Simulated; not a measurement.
# Co3S2Sn2, PBE: a self-consistent calculation at fixed positions

Program: an electronic-structure code (development build), plane waves with its own PAW datasets. The cell is a crystal's, with a point defect. It was generated, and needn't be a real material.

## Input

Lengths are in Å, energies in eV and positions fractional. Keys for the starting density, mixing and convergence are left out.

```yaml
crystal:
  lattice:
    - [2.813753, 4.808708, -0.122674]
    - [-2.732744, 4.761937, -0.05179]
    - [-0.084899, -3.272483, 4.425235]
  atoms:
    - { symbol: Co, position: [0.995068, 0.020281, 0.50806] }
    - { symbol: S, position: [0.519474, 0.987474, 0.495905] }
    - { symbol: Co, position: [0.050579, 0.510347, 0.577312] }
    - { symbol: S, position: [0.286627, 0.275933, 0.825601] }
    - { symbol: Co, position: [0.71406, 0.682535, 0.125596] }
    - { symbol: Sn, position: [0.467366, 0.488059, 0.488047] }
    - { symbol: Sn, position: [0.993316, 0.00881, 0.995643] }
kpoints:
  mp_grid: { grid: [4, 4, 4], shift: [0.0, 0.5, 0.0] }
magnetization:
  spin_polarized: false
scf:
  occupations: { method: fermi_dirac }
  lower_state_search: "off"
hamiltonian:
  pseudopotentials: { kind: paw }
  xc: pbe
basis:
  ecutwfc: 420
```

## Result

- Free energy: -29227.5065 eV per cell, -4175.3581 eV per atom (its zero depends on the PAW datasets)
- Energy extrapolated to zero smearing: -29227.3621 eV per cell
- Valence electrons: 91
- k-points at the start of the run: 32
- Spin: not polarised

Electrons near each atom are the smooth valence density's integral over a sphere (radii in Å: Co 1.39, S 1.32, Sn 1.40). The spheres may overlap, only waves up to 11 Å⁻¹ are summed, and the values aren't ionic charges.

| Atom | Electrons |
|---|---|
| Co 1 | 16.92 |
| S 2 | 5.56 |
| Co 3 | 17.38 |
| S 4 | 6.07 |
| Co 5 | 16.50 |
| Sn 6 | 12.25 |
| Sn 7 | 12.26 |

Long-wave Fourier components of the smooth valence density, as its integral over the cell times exp(-iG·r), in electrons:

| h k l | d, Å | Re | Im |
|---|---|---|---|
| 1 1 -1 | 4.546 | 1.98 | -11.2 |
| 0 1 0 | 4.482 | -2.74 | 7.38 |
| 1 0 0 | 4.473 | 20.7 | 4.98 |
| 0 0 1 | 4.364 | -19.4 | 0.17 |
| 1 0 -1 | 3.965 | -20.4 | 3.93 |
| 0 1 -1 | 3.845 | -1.81 | 9.66 |
| 1 1 0 | 3.796 | 2.02 | -0.47 |
| 2 1 -1 | 2.783 | 26.3 | 1.84 |
| 1 -1 0 | 2.772 | 27.1 | 4.62 |
| 1 1 -2 | 2.748 | 23.9 | -14.3 |
| 1 2 -1 | 2.745 | 6.63 | 6.27 |
| 0 1 1 | 2.702 | 17.0 | 6.37 |
| 1 0 1 | 2.660 | 4.31 | 19.8 |
| 2 1 -2 | 2.396 | 9.83 | 1.76 |

This state isn't known to be the ground state.
